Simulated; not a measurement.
# Li8K8Se8, a composed functional: a self-consistent calculation at fixed positions

Program: an electronic-structure code (development build), plane waves with its own PAW datasets. The cell is disordered. It was generated, and needn't be a real material.

## Input

Lengths are in Å, energies in eV and positions fractional. Keys for the starting density, mixing and convergence are left out.

```yaml
crystal:
  lattice:
    - [10.096991, 2.471447, -0.264905]
    - [-1.043686, 7.932693, 0.472095]
    - [-0.292443, 0.743777, 7.536518]
  atoms:
    - { symbol: Li, position: [0.212335, 0.433136, 0.525146] }
    - { symbol: Li, position: [0.258253, 0.181623, 0.34962] }
    - { symbol: Li, position: [0.926165, 0.037796, 0.311633] }
    - { symbol: Li, position: [0.038006, 0.229337, 0.52533] }
    - { symbol: Li, position: [0.427934, 0.871362, 0.744894] }
    - { symbol: Li, position: [0.70621, 0.485519, 0.110911] }
    - { symbol: Li, position: [0.139686, 0.926427, 0.504564] }
    - { symbol: Li, position: [0.049433, 0.973068, 0.033434] }
    - { symbol: K, position: [0.781116, 0.717624, 0.375314] }
    - { symbol: K, position: [0.01596, 0.47856, 0.167844] }
    - { symbol: K, position: [0.45536, 0.250035, 0.741246] }
    - { symbol: K, position: [0.657557, 0.112488, 0.116468] }
    - { symbol: K, position: [0.205371, 0.64181, 0.819174] }
    - { symbol: K, position: [0.271288, 0.726414, 0.24234] }
    - { symbol: K, position: [0.732258, 0.881041, 0.77546] }
    - { symbol: K, position: [0.743846, 0.276067, 0.495917] }
    - { symbol: Se, position: [0.497267, 0.062406, 0.433676] }
    - { symbol: Se, position: [0.667366, 0.542208, 0.706995] }
    - { symbol: Se, position: [0.197205, 0.06616, 0.780786] }
    - { symbol: Se, position: [0.537439, 0.782821, 0.125391] }
    - { symbol: Se, position: [0.469056, 0.409909, 0.227758] }
    - { symbol: Se, position: [0.436319, 0.616764, 0.579249] }
    - { symbol: Se, position: [0.492569, 0.565735, 0.916319] }
    - { symbol: Se, position: [0.855367, 0.310936, 0.919419] }
kpoints:
  mp_grid: { grid: [2, 3, 3], shift: [0.5, 0.5, 0.5] }
magnetization:
  spin_polarized: false
scf:
  occupations: { method: fermi_dirac, width: 0.0715 }
  lower_state_search: "off"
hamiltonian:
  pseudopotentials: { kind: paw }
  xc: { exchange: { slater: 0.37, rpw86: 0.63 }, correlation: pbesol }
basis:
  ecutwfc: 420
```

## Result

- Free energy: -57476.9112 eV per cell, -2394.8713 eV per atom (its zero depends on the PAW datasets)
- Energy extrapolated to zero smearing: -57476.8091 eV per cell
- Valence electrons: 224
- k-points at the start of the run: 9
- Spin: not polarised

Electrons near each atom are the smooth valence density's integral over a sphere (radii in Å: Li 1.40, K 1.40, Se 1.40). The spheres may overlap, only waves up to 11 Å⁻¹ are summed, and the values aren't ionic charges.

| Atom | Electrons |
|---|---|
| Li 1 | 2.50 |
| Li 2 | 2.56 |
| Li 3 | 2.55 |
| Li 4 | 2.67 |
| Li 5 | 2.72 |
| Li 6 | 2.70 |
| Li 7 | 2.59 |
| Li 8 | 2.51 |
| K 9 | 7.90 |
| K 10 | 7.89 |
| K 11 | 7.93 |
| K 12 | 7.96 |
| K 13 | 7.90 |
| K 14 | 7.92 |
| K 15 | 7.86 |
| K 16 | 7.91 |
| Se 17 | 14.96 |
| Se 18 | 15.10 |
| Se 19 | 14.98 |
| Se 20 | 14.96 |
| Se 21 | 14.96 |
| Se 22 | 15.10 |
| Se 23 | 15.21 |
| Se 24 | 14.91 |

Long-wave Fourier components of the smooth valence density, as the integral over the cell of the density times exp(-iG·r), in electrons:

| h k l | d, Å | Re | Im |
|---|---|---|---|
| 1 0 0 | 10.321 | -64.2 | 10.5 |
| 0 1 0 | 7.858 | -26.0 | 2.52 |
| 0 0 1 | 7.468 | 5.43 | 13.1 |
| 1 1 0 | 6.631 | 28.7 | -31.6 |
| 1 0 -1 | 6.223 | 5.60 | 2.55 |
| 1 -1 0 | 5.931 | 9.69 | 9.32 |
| 0 1 1 | 5.927 | -8.98 | -2.10 |
| 1 0 1 | 5.891 | 11.8 | 12.1 |
| 1 1 1 | 5.233 | 41.8 | 1.62 |
| 2 0 0 | 5.161 | 18.5 | -4.81 |
| 1 -1 -1 | 5.051 | -13.0 | -4.55 |
| 0 1 -1 | 5.013 | -14.1 | 7.05 |
| 1 1 -1 | 4.723 | -15.2 | -28.3 |
| 2 1 0 | 4.561 | -5.08 | -16.6 |

This state isn't known to be the ground state.
